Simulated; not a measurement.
# CuS3Ca, PBE: a self-consistent calculation at fixed positions

Program: an electronic-structure code (development build), plane waves with its own PAW datasets. The cell is a crystal's, with a point defect. It was generated, and needn't be a real material.

## Input

Lengths are in Å, energies in eV and positions fractional. Keys for the starting density, mixing and convergence are left out.

```yaml
crystal:
  lattice:
    - [2.097919, 3.696902, 0.022708]
    - [-2.008557, 3.645309, -0.061819]
    - [0.139942, -0.037384, 6.750722]
  atoms:
    - { symbol: Cu, position: [0.388163, 0.245023, 0.362119] }
    - { symbol: S, position: [0.653516, 0.663015, 0.654021] }
    - { symbol: Ca, position: [0.991606, 0.009504, 0.936608] }
    - { symbol: S, position: [0.368835, 0.334867, 0.731211] }
    - { symbol: S, position: [0.639167, 0.669863, 0.295106] }
kpoints:
  mp_grid: { grid: [5, 5, 3], shift: [0.0, 0.0, 0.5] }
magnetization:
  spin_polarized: false
scf:
  occupations: { method: gaussian, width: 0.1882 }
  lower_state_search: "off"
hamiltonian:
  pseudopotentials: { kind: paw }
  xc: pbe
basis:
  ecutwfc: 420
```

## Result

- Free energy: -11149.0571 eV per cell, -2229.8114 eV per atom (its zero depends on the PAW datasets)
- Energy extrapolated to zero smearing: -11149.0328 eV per cell
- Valence electrons: 47
- k-points at the start of the run: 38
- Spin: not polarised

Electrons near each atom are the smooth valence density's integral over a sphere (radii in Å: Cu 1.40, S 1.32, Ca 1.40). The spheres may overlap, only waves up to 11 Å⁻¹ are summed, and the values aren't ionic charges.

| Atom | Electrons |
|---|---|
| Cu 1 | 18.58 |
| S 2 | 5.28 |
| Ca 3 | 8.45 |
| S 4 | 5.43 |
| S 5 | 5.42 |

Long-wave Fourier components of the smooth valence density, as its integral over the cell times exp(-iG·r), in electrons:

| h k l | d, Å | Re | Im |
|---|---|---|---|
| 0 0 1 | 6.746 | -8.60 | -5.99 |
| 1 1 0 | 3.670 | -7.68 | 8.57 |
| 1 0 0 | 3.620 | -12.0 | -6.89 |
| 0 1 0 | 3.544 | 1.84 | -13.0 |
| 0 0 2 | 3.373 | -5.08 | 17.7 |
| 1 1 -1 | 3.240 | 7.80 | -14.6 |
| 1 0 1 | 3.232 | 9.33 | 14.4 |
| 1 1 1 | 3.208 | 18.2 | 3.89 |
| 0 1 -1 | 3.192 | 14.8 | 7.00 |
| 1 0 -1 | 3.150 | 19.4 | -4.57 |
| 0 1 1 | 3.085 | -2.16 | 8.12 |
| 1 0 2 | 2.507 | 16.0 | -4.90 |
| 1 1 -2 | 2.498 | 16.0 | 3.61 |
| 0 1 -2 | 2.495 | -8.34 | -2.88 |

This state isn't known to be the ground state.
